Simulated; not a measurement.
# F8Li4Cs4, PBE: a self-consistent calculation at fixed positions

Program: an electronic-structure code (development build), plane waves with its own PAW datasets. The cell is strained, with displaced atoms. It was generated, and needn't be a real material.

## Input

Lengths are in Å, energies in eV and positions fractional. Keys for the starting density, mixing and convergence are left out.

```yaml
crystal:
  lattice:
    - [6.056537, -0.000697, -0.004523]
    - [3.028943, -5.862177, -0.000773]
    - [0.12269, 0.002079, -8.238288]
  atoms:
    - { symbol: F, position: [0.655168, 0.667855, 0.782607] }
    - { symbol: F, position: [0.308212, 0.333328, 0.231309] }
    - { symbol: Li, position: [0.433944, 0.644578, 0.652958] }
    - { symbol: Li, position: [0.921255, 0.618276, 0.856005] }
    - { symbol: Li, position: [0.546524, 0.405958, 0.341248] }
    - { symbol: Li, position: [0.02961, 0.427821, 0.157784] }
    - { symbol: Cs, position: [0.645733, 0.213877, 0.9164] }
    - { symbol: Cs, position: [0.154572, 0.201316, 0.575389] }
    - { symbol: Cs, position: [0.359433, 0.825305, 0.062202] }
    - { symbol: Cs, position: [0.868398, 0.793104, 0.428916] }
    - { symbol: F, position: [0.147418, 0.704699, 0.741597] }
    - { symbol: F, position: [0.846239, 0.282153, 0.266221] }
    - { symbol: F, position: [0.608203, 0.307769, 0.569039] }
    - { symbol: F, position: [0.127481, 0.267357, 0.903194] }
    - { symbol: F, position: [0.39888, 0.695145, 0.434502] }
    - { symbol: F, position: [0.912606, 0.688582, 0.083447] }
kpoints:
  mp_grid: { grid: [4, 3, 3], shift: [0.5, 0.5, 0.0] }
magnetization:
  spin_polarized: false
scf:
  occupations: { method: fermi_dirac }
  lower_state_search: "off"
hamiltonian:
  pseudopotentials: { kind: paw }
  xc: pbe
basis:
  ecutwfc: 420
```

## Result

- Free energy: -29990.0967 eV per cell, -1874.3810 eV per atom (its zero depends on the PAW datasets)
- Energy extrapolated to zero smearing: -29990.0967 eV per cell
- Valence electrons: 104
- k-points at the start of the run: 18
- Spin: not polarised

Electrons near each atom are the smooth valence density's integral over a sphere (radii in Å: F 0.96, Li 1.40, Cs 1.40). The spheres may overlap, only waves up to 11 Å⁻¹ are summed, and the values aren't ionic charges.

| Atom | Electrons |
|---|---|
| F 1 | 6.75 |
| F 2 | 6.73 |
| Li 3 | 4.48 |
| Li 4 | 4.51 |
| Li 5 | 4.24 |
| Li 6 | 5.19 |
| Cs 7 | 6.70 |
| Cs 8 | 6.71 |
| Cs 9 | 6.71 |
| Cs 10 | 6.70 |
| F 11 | 6.71 |
| F 12 | 6.71 |
| F 13 | 6.69 |
| F 14 | 6.69 |
| F 15 | 6.72 |
| F 16 | 6.74 |

Long-wave Fourier components of the smooth valence density, as its integral over the cell times exp(-iG·r), in electrons:

| h k l | d, Å | Re | Im |
|---|---|---|---|
| 0 0 1 | 8.238 | 0.29 | 1.44 |
| 0 1 0 | 5.862 | -17.4 | 0.03 |
| 1 1 0 | 5.381 | 1.27 | -1.73 |
| 1 0 0 | 5.380 | 1.43 | -1.70 |
| 0 1 -1 | 4.777 | 8.17 | -0.41 |
| 0 1 1 | 4.775 | -6.39 | 1.40 |
| 1 0 1 | 4.534 | 9.61 | -2.10 |
| 1 1 1 | 4.534 | -12.3 | 0.07 |
| 1 1 -1 | 4.477 | -17.7 | -2.09 |
| 1 0 -1 | 4.476 | 8.83 | 1.79 |
| 0 0 2 | 4.119 | -1.97 | 2.60 |
| 0 1 -2 | 3.371 | 8.71 | 1.69 |
| 0 1 2 | 3.369 | 10.0 | 2.07 |
| 1 0 2 | 3.293 | -7.80 | -0.92 |

This state isn't known to be the ground state.
